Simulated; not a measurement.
# Ag2F8Au2, PBE: a self-consistent calculation at fixed positions

Program: an electronic-structure code (development build), plane waves with its own PAW datasets. The cell matches entry 4331391 of the Crystallography Open Database, at 0.993 times its volume per atom.

## Input

Lengths are in Å, energies in eV and positions fractional. Keys for the starting density, mixing and convergence are left out.

```yaml
crystal:
  lattice:
    - [0.0, 5.776935, 0.0]
    - [5.776935, 0.0, 0.0]
    - [2.888467, 2.888467, -5.39519]
  atoms:
    - { symbol: Ag, position: [0.25, 0.25, 0.5] }
    - { symbol: Ag, position: [0.75, 0.75, 0.5] }
    - { symbol: F, position: [0.5478, 0.0478, 0.2392] }
    - { symbol: F, position: [0.0478, 0.213, 0.2392] }
    - { symbol: F, position: [0.213, 0.713, 0.2392] }
    - { symbol: F, position: [0.713, 0.5478, 0.2392] }
    - { symbol: F, position: [0.9522, 0.787, 0.7608] }
    - { symbol: F, position: [0.4522, 0.9522, 0.7608] }
    - { symbol: F, position: [0.287, 0.4522, 0.7608] }
    - { symbol: F, position: [0.787, 0.287, 0.7608] }
    - { symbol: Au, position: [0.5, 0.0, 0.0] }
    - { symbol: Au, position: [0.0, 0.5, 0.0] }
kpoints:
  mp_grid: { grid: [4, 4, 4], shift: [0.0, 0.0, 0.0] }
magnetization:
  spin_polarized: false
scf:
  occupations: { method: fermi_dirac }
  lower_state_search: "off"
hamiltonian:
  pseudopotentials: { kind: paw }
  xc: pbe
basis:
  ecutwfc: 420
```

## Result

- Free energy: -47937.2581 eV per cell, -3994.7715 eV per atom (its zero depends on the PAW datasets)
- Energy extrapolated to zero smearing: -47937.2581 eV per cell
- Valence electrons: 132
- k-points at the start of the run: 13
- Spin: not polarised

Electrons near each atom are the smooth valence density's integral over a sphere (radii in Å: Ag 1.40, F 0.96, Au 1.40). The spheres may overlap, only waves up to 11 Å⁻¹ are summed, and the values aren't ionic charges.

| Atom | Electrons |
|---|---|
| Ag 1 | 17.72 |
| Ag 2 | 17.72 |
| F 3 | 6.72 |
| F 4 | 6.72 |
| F 5 | 6.72 |
| F 6 | 6.72 |
| F 7 | 6.72 |
| F 8 | 6.72 |
| F 9 | 6.72 |
| F 10 | 6.72 |
| Au 11 | 18.60 |
| Au 12 | 18.60 |

Long-wave Fourier components of the smooth valence density, as its integral over the cell times exp(-iG·r), in electrons:

| h k l | d, Å | Re | Im |
|---|---|---|---|
| 0 0 1 | 5.395 | 2.40 | 0.00 |
| 1 1 1 | 4.085 | -10.4 | 0.00 |
| 1 -1 0 | 4.085 | -10.4 | 0.00 |
| 1 1 0 | 3.257 | -52.1 | 0.00 |
| 1 1 2 | 3.257 | -52.1 | 0.00 |
| 1 -1 1 | 3.257 | -52.1 | 0.00 |
| 1 -1 -1 | 3.257 | -52.1 | 0.00 |
| 0 2 1 | 2.889 | 25.3 | 0.00 |
| 2 0 1 | 2.889 | 25.3 | 0.00 |
| 0 0 2 | 2.698 | 3.96 | 0.00 |
| 0 2 0 | 2.546 | -4.18 | 0.00 |
| 0 2 2 | 2.546 | -4.18 | 0.00 |
| 2 0 0 | 2.546 | -4.18 | 0.00 |
| 2 0 2 | 2.546 | -4.18 | 0.00 |

This state isn't known to be the ground state.
